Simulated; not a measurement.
# Zn2La, a composed functional: a self-consistent calculation at fixed positions

Program: an electronic-structure code (development build), plane waves with its own PAW datasets. The cell is a known structure type with other elements put in, at an estimated volume. It was generated, and needn't be a real material.

## Input

Lengths are in Å, energies in eV and positions fractional. Keys for the starting density, mixing and convergence are left out.

```yaml
crystal:
  lattice:
    - [0.0, 2.998313, 2.998313]
    - [2.998313, 0.0, 2.998313]
    - [2.998313, 2.998313, 0.0]
  atoms:
    - { symbol: Zn, position: [0.25, 0.25, 0.25] }
    - { symbol: Zn, position: [0.75, 0.75, 0.75] }
    - { symbol: La, position: [0.0, 0.0, 0.0] }
kpoints:
  mp_grid: { grid: [5, 5, 5], shift: [0.0, 0.0, 0.0] }
magnetization:
  spin_polarized: false
scf:
  occupations: { method: cold, width: 0.01 }
  lower_state_search: "off"
hamiltonian:
  pseudopotentials: { kind: paw }
  xc: { exchange: { rpbe: 0.77, pbe: 0.23 }, correlation: vwn5 }
basis:
  ecutwfc: 420
```

## Result

- Free energy: -13032.1884 eV per cell, -4344.0628 eV per atom (its zero depends on the PAW datasets)
- Energy extrapolated to zero smearing: -13032.1882 eV per cell
- Valence electrons: 35
- k-points at the start of the run: 10
- Spin: not polarised

Electrons near each atom are the smooth valence density's integral over a sphere (radii in Å: Zn 1.40, La 1.40). The spheres may overlap, only waves up to 11 Å⁻¹ are summed, and the values aren't ionic charges.

| Atom | Electrons |
|---|---|
| Zn 1 | 11.80 |
| Zn 2 | 11.80 |
| La 3 | 8.95 |

Long-wave Fourier components of the smooth valence density, as its integral over the cell times exp(-iG·r), in electrons:

| h k l | d, Å | Re | Im |
|---|---|---|---|
| 0 0 1 | 3.462 | 5.06 | 0.00 |
| 0 1 0 | 3.462 | 5.06 | 0.00 |
| 1 0 0 | 3.462 | 5.06 | 0.00 |
| 1 1 1 | 3.462 | 5.06 | 0.00 |
| 0 1 1 | 2.998 | -12.8 | 0.00 |
| 1 0 1 | 2.998 | -12.8 | 0.00 |
| 1 1 0 | 2.998 | -12.8 | 0.00 |
| 0 1 -1 | 2.120 | 15.1 | 0.00 |
| 1 0 -1 | 2.120 | 15.1 | 0.00 |
| 1 1 2 | 2.120 | 15.1 | 0.00 |
| 1 -1 0 | 2.120 | 15.1 | 0.00 |
| 1 2 1 | 2.120 | 15.1 | 0.00 |
| 2 1 1 | 2.120 | 15.1 | 0.00 |
| 0 1 2 | 1.808 | 0.79 | 0.00 |

This state isn't known to be the ground state.
